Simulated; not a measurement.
# Bi2Br4Cu2Se2, PBE: a self-consistent calculation at fixed positions

Program: an electronic-structure code (development build), plane waves with its own PAW datasets. The cell is a known structure type with other elements put in, then strained and with its atoms displaced. It was generated, and needn't be a real material.

## Input

Lengths are in Å, energies in eV and positions fractional. Keys for the starting density, mixing and convergence are left out.

```yaml
crystal:
  lattice:
    - [4.105185, 0.02173, -0.043197]
    - [2.017592, -6.635325, -0.041046]
    - [0.093567, -0.026152, -8.635651]
  atoms:
    - { symbol: Bi, position: [0.292346, 0.395873, 0.735135] }
    - { symbol: Bi, position: [0.692307, 0.585423, 0.230374] }
    - { symbol: Br, position: [0.364371, 0.303362, 0.456077] }
    - { symbol: Br, position: [0.648488, 0.715238, 0.949848] }
    - { symbol: Br, position: [0.671389, 0.704095, 0.577803] }
    - { symbol: Br, position: [0.355498, 0.301574, 0.050549] }
    - { symbol: Cu, position: [0.989947, 0.009932, 0.511293] }
    - { symbol: Cu, position: [0.006392, 0.001642, 0.988176] }
    - { symbol: Se, position: [0.947067, 0.143001, 0.743025] }
    - { symbol: Se, position: [0.084874, 0.863113, 0.245231] }
kpoints:
  mp_grid: { grid: [5, 3, 2], shift: [0.0, 0.0, 0.0] }
magnetization:
  spin_polarized: false
scf:
  occupations: { method: fermi_dirac }
  lower_state_search: "off"
hamiltonian:
  pseudopotentials: { kind: paw }
  xc: pbe
basis:
  ecutwfc: 420
```

## Result

- Free energy: -60116.6767 eV per cell, -6011.6677 eV per atom (its zero depends on the PAW datasets)
- Energy extrapolated to zero smearing: -60116.6691 eV per cell
- Valence electrons: 128
- k-points at the start of the run: 16
- Spin: not polarised

Electrons near each atom are the smooth valence density's integral over a sphere (radii in Å: Bi 1.40, Br 1.40, Cu 1.40, Se 1.40). The spheres may overlap, only waves up to 11 Å⁻¹ are summed, and the values aren't ionic charges.

| Atom | Electrons |
|---|---|
| Bi 1 | 12.87 |
| Bi 2 | 12.73 |
| Br 3 | 6.20 |
| Br 4 | 6.15 |
| Br 5 | 6.06 |
| Br 6 | 6.10 |
| Cu 7 | 18.51 |
| Cu 8 | 18.46 |
| Se 9 | 15.35 |
| Se 10 | 15.12 |

Long-wave Fourier components of the smooth valence density, as its integral over the cell times exp(-iG·r), in electrons:

| h k l | d, Å | Re | Im |
|---|---|---|---|
| 0 0 1 | 8.634 | 0.52 | 3.93 |
| 0 1 0 | 6.646 | 26.5 | -2.59 |
| 0 1 1 | 5.282 | 27.5 | 6.22 |
| 0 1 -1 | 5.251 | -27.7 | 0.77 |
| 0 0 2 | 4.317 | -0.01 | -7.81 |
| 1 0 0 | 3.933 | 39.0 | -1.64 |
| 1 1 0 | 3.910 | 39.2 | -3.08 |
| 0 1 2 | 3.630 | 27.6 | 1.91 |
| 0 1 -2 | 3.610 | 27.0 | -3.55 |
| 1 0 1 | 3.605 | 2.47 | 3.72 |
| 1 1 1 | 3.592 | -3.31 | -4.47 |
| 1 0 -1 | 3.554 | -3.84 | -4.23 |
| 1 1 -1 | 3.532 | 2.95 | -1.11 |
| 0 2 0 | 3.323 | 21.1 | -0.45 |

This state isn't known to be the ground state.
